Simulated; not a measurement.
# Ge2Al2Nd, LDA with spin-orbit coupling: a self-consistent calculation at fixed positions

Program: an electronic-structure code (development build), plane waves with its own PAW datasets. The cell is strained, with displaced atoms. It was generated, and needn't be a real material.

## Input

Lengths are in Å, energies in eV and positions fractional. Keys for the starting density, mixing and convergence are left out.

```yaml
crystal:
  lattice:
    - [2.077809, 3.619564, -0.034566]
    - [-2.095788, 3.629945, -0.031945]
    - [-0.004196, -0.061455, 6.638665]
  atoms:
    - { symbol: Ge, position: [0.325263, 0.37867, 0.267103] }
    - { symbol: Ge, position: [0.708755, 0.625473, 0.716288] }
    - { symbol: Al, position: [0.378152, 0.318631, 0.635687] }
    - { symbol: Al, position: [0.666141, 0.658178, 0.358759] }
    - { symbol: Nd, position: [0.96115, 0.022354, 0.98095], spin: 3, spin_axis: [-0.00063, -0.00926, 0.99996] }
kpoints:
  mp_grid: { grid: [5, 5, 3], shift: [0.5, 0.0, 0.0] }
magnetization:
  noncollinear: true
  spin_orbit: true
scf:
  occupations: { method: gaussian, width: 0.2012 }
hamiltonian:
  pseudopotentials: { kind: paw_fr }
  xc: lda
basis:
  ecutwfc: 420
```

## Result

- Free energy: -16609.9681 eV per cell, -3321.9936 eV per atom (its zero depends on the PAW datasets)
- Energy extrapolated to zero smearing: -16609.8535 eV per cell
- Valence electrons: 48
- k-points at the start of the run: 75
- Spin: spinor wavefunctions
- Total spin moment of the cell: about (2.9, -0.3, 1.8) μB

Electrons near each atom are the smooth valence density's integral over a sphere (radii in Å: Ge 1.40, Al 1.40, Nd 1.40). The spheres may overlap, only waves up to 11 Å⁻¹ are summed, and the values aren't ionic charges. The spin moments are the program's own, under a smooth weight round each atom that overlaps its neighbours', so an atom can show some of a neighbour's spin and they needn't add up to the total.

| Atom | Electrons | Spin moment (x, y, z), μB |
|---|---|---|
| Ge 1 | 13.38 | -0.01, 0.00, -0.01 |
| Ge 2 | 13.47 | 0.00, 0.00, 0.00 |
| Al 3 | 2.36 | 0.01, 0.00, 0.01 |
| Al 4 | 2.35 | 0.00, 0.00, 0.00 |
| Nd 5 | 11.64 | 2.55, -0.23, 1.58 |

Long-wave Fourier components of the smooth valence density, as its integral over the cell times exp(-iG·r), in electrons:

| h k l | d, Å | Re | Im |
|---|---|---|---|
| 0 0 1 | 6.638 | 4.77 | 1.14 |
| 0 1 0 | 3.625 | -8.29 | -1.02 |
| 1 1 0 | 3.624 | -1.16 | 1.93 |
| 1 0 0 | 3.609 | -0.98 | 2.96 |
| 0 0 2 | 3.319 | -12.5 | -0.26 |
| 1 1 -1 | 3.206 | -8.48 | 2.71 |
| 0 1 -1 | 3.192 | 22.6 | -2.93 |
| 1 0 -1 | 3.184 | 26.3 | -2.20 |
| 0 1 1 | 3.171 | -3.34 | -0.50 |
| 1 0 1 | 3.157 | -9.63 | 3.30 |
| 1 1 1 | 3.157 | 25.6 | 0.27 |
| 1 1 -2 | 2.470 | 15.9 | -3.22 |
| 0 1 -2 | 2.458 | 12.6 | -2.69 |
| 1 0 -2 | 2.456 | 5.86 | -0.23 |

This state isn't known to be the ground state. An open f shell has many self-consistent states, and a run often ends in a higher one.
